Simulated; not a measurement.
# In4Bi4, a composed functional: a self-consistent calculation at fixed positions

Program: an electronic-structure code (development build), plane waves with its own PAW datasets. The cell is strained, with displaced atoms. It was generated, and needn't be a real material.

## Input

Lengths are in Å, energies in eV and positions fractional. Keys for the starting density, mixing and convergence are left out.

```yaml
crystal:
  lattice:
    - [5.068324, 0.000151, -4.7e-05]
    - [0.000104, 5.068054, 4.946441]
    - [-0.000197, -5.06833, 4.946724]
  atoms:
    - { symbol: In, position: [0.039483, 0.983013, 0.031611] }
    - { symbol: In, position: [0.979746, 0.499541, 0.480288] }
    - { symbol: In, position: [0.495646, 0.750633, 0.217859] }
    - { symbol: In, position: [0.523498, 0.272123, 0.747511] }
    - { symbol: Bi, position: [0.003875, 0.953966, 0.468607] }
    - { symbol: Bi, position: [0.955555, 0.444954, 0.936752] }
    - { symbol: Bi, position: [0.431434, 0.297568, 0.316731] }
    - { symbol: Bi, position: [0.532324, 0.817634, 0.801374] }
kpoints:
  mp_grid: { grid: [4, 3, 3], shift: [0.0, 0.0, 0.0] }
magnetization:
  spin_polarized: false
scf:
  occupations: { method: fermi_dirac }
  lower_state_search: "off"
hamiltonian:
  pseudopotentials: { kind: paw }
  xc: { exchange: b88, correlation: pbe }
basis:
  ecutwfc: 420
```

## Result

- Free energy: -72233.0444 eV per cell, -9029.1306 eV per atom (its zero depends on the PAW datasets)
- Energy extrapolated to zero smearing: -72232.9860 eV per cell
- Valence electrons: 112
- k-points at the start of the run: 19
- Spin: not polarised

Electrons near each atom are the smooth valence density's integral over a sphere (radii in Å: In 1.40, Bi 1.40). The spheres may overlap, only waves up to 11 Å⁻¹ are summed, and the values aren't ionic charges.

| Atom | Electrons |
|---|---|
| In 1 | 11.35 |
| In 2 | 11.36 |
| In 3 | 11.35 |
| In 4 | 11.39 |
| Bi 5 | 12.76 |
| Bi 6 | 12.80 |
| Bi 7 | 12.80 |
| Bi 8 | 12.78 |

Long-wave Fourier components of the smooth valence density, as its integral over the cell times exp(-iG·r), in electrons:

| h k l | d, Å | Re | Im |
|---|---|---|---|
| 0 0 1 | 7.080 | 0.05 | -0.49 |
| 0 1 0 | 7.080 | 0.15 | 0.00 |
| 1 0 0 | 5.068 | 0.56 | 0.42 |
| 0 1 -1 | 5.068 | -0.29 | 5.35 |
| 0 1 1 | 4.947 | 5.10 | 3.32 |
| 1 0 -1 | 4.121 | 6.61 | 4.03 |
| 1 1 0 | 4.121 | -2.98 | -4.38 |
| 1 0 1 | 4.121 | -11.4 | -0.46 |
| 1 -1 0 | 4.121 | 3.22 | -4.57 |
| 1 1 -1 | 3.584 | -1.21 | -8.38 |
| 1 -1 1 | 3.584 | -3.47 | -4.23 |
| 0 0 2 | 3.540 | 1.22 | 17.8 |
| 1 -1 -1 | 3.540 | -4.63 | 22.2 |
| 1 1 1 | 3.540 | 0.93 | -22.5 |

This state isn't known to be the ground state.
